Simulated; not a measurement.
# CeSi2Mn2, PBE: a self-consistent calculation at fixed positions

Program: an electronic-structure code (development build), plane waves with its own PAW datasets. The cell is a known structure type with other elements put in, at an estimated volume. It was generated, and needn't be a real material.

## Input

Lengths are in Å, energies in eV and positions fractional. Keys for the starting density, mixing and convergence are left out.

```yaml
crystal:
  lattice:
    - [0.0, 3.94566732, 0.0]
    - [3.94566732, 0.0, 0.0]
    - [1.97283416, 1.97283416, -5.26088977]
  atoms:
    - { symbol: Ce, position: [0.0, 0.0, 0.0] }
    - { symbol: Si, position: [0.372, 0.372, 0.256] }
    - { symbol: Si, position: [0.628, 0.628, 0.744] }
    - { symbol: Mn, position: [0.75, 0.25, 0.5] }
    - { symbol: Mn, position: [0.25, 0.75, 0.5] }
kpoints:
  mp_grid: { grid: [5, 5, 4], shift: [0.0, 0.0, 0.0] }
magnetization:
  spin_polarized: true
scf:
  occupations: { method: fermi_dirac }
hamiltonian:
  pseudopotentials: { kind: paw }
  xc: pbe
basis:
  ecutwfc: 420
```

## Result

- Free energy: -15647.8027 eV per cell, -3129.5605 eV per atom (its zero depends on the PAW datasets)
- Energy extrapolated to zero smearing: -15647.7038 eV per cell
- Valence electrons: 50
- k-points at the start of the run: 33
- Spin: collinear
- Total spin moment of the cell: about 3.4 μB

Electrons near each atom are the smooth valence density's integral over a sphere (radii in Å: Ce 1.40, Si 1.40, Mn 1.40). The spheres may overlap, only waves up to 11 Å⁻¹ are summed, and the values aren't ionic charges. The spin moments are the program's own, from other spheres that don't overlap.

| Atom | Electrons | Spin moment, μB |
|---|---|---|
| Ce 1 | 9.35 | -0.16 |
| Si 2 | 3.78 | -0.06 |
| Si 3 | 3.78 | -0.06 |
| Mn 4 | 14.85 | 1.75 |
| Mn 5 | 14.85 | 1.75 |

Long-wave Fourier components of the smooth valence density, as its integral over the cell times exp(-iG·r), in electrons:

| h k l | d, Å | Re | Im |
|---|---|---|---|
| 0 0 1 | 5.261 | -18.1 | 0.00 |
| 0 1 0 | 3.694 | 3.75 | 0.00 |
| 0 1 1 | 3.694 | 3.75 | 0.00 |
| 1 0 0 | 3.694 | 3.75 | 0.00 |
| 1 0 1 | 3.694 | 3.75 | 0.00 |
| 1 1 1 | 2.790 | -14.2 | 0.00 |
| 1 -1 0 | 2.790 | -14.2 | 0.00 |
| 0 0 2 | 2.630 | 21.0 | 0.00 |
| 0 1 2 | 2.621 | 4.52 | 0.00 |
| 0 1 -1 | 2.621 | 4.52 | 0.00 |
| 1 0 2 | 2.621 | 4.52 | 0.00 |
| 1 0 -1 | 2.621 | 4.52 | 0.00 |
| 1 1 0 | 2.465 | 21.0 | 0.00 |
| 1 1 2 | 2.465 | 20.9 | 0.00 |

This state isn't known to be the ground state. An open f shell has many self-consistent states, and a run often ends in a higher one.
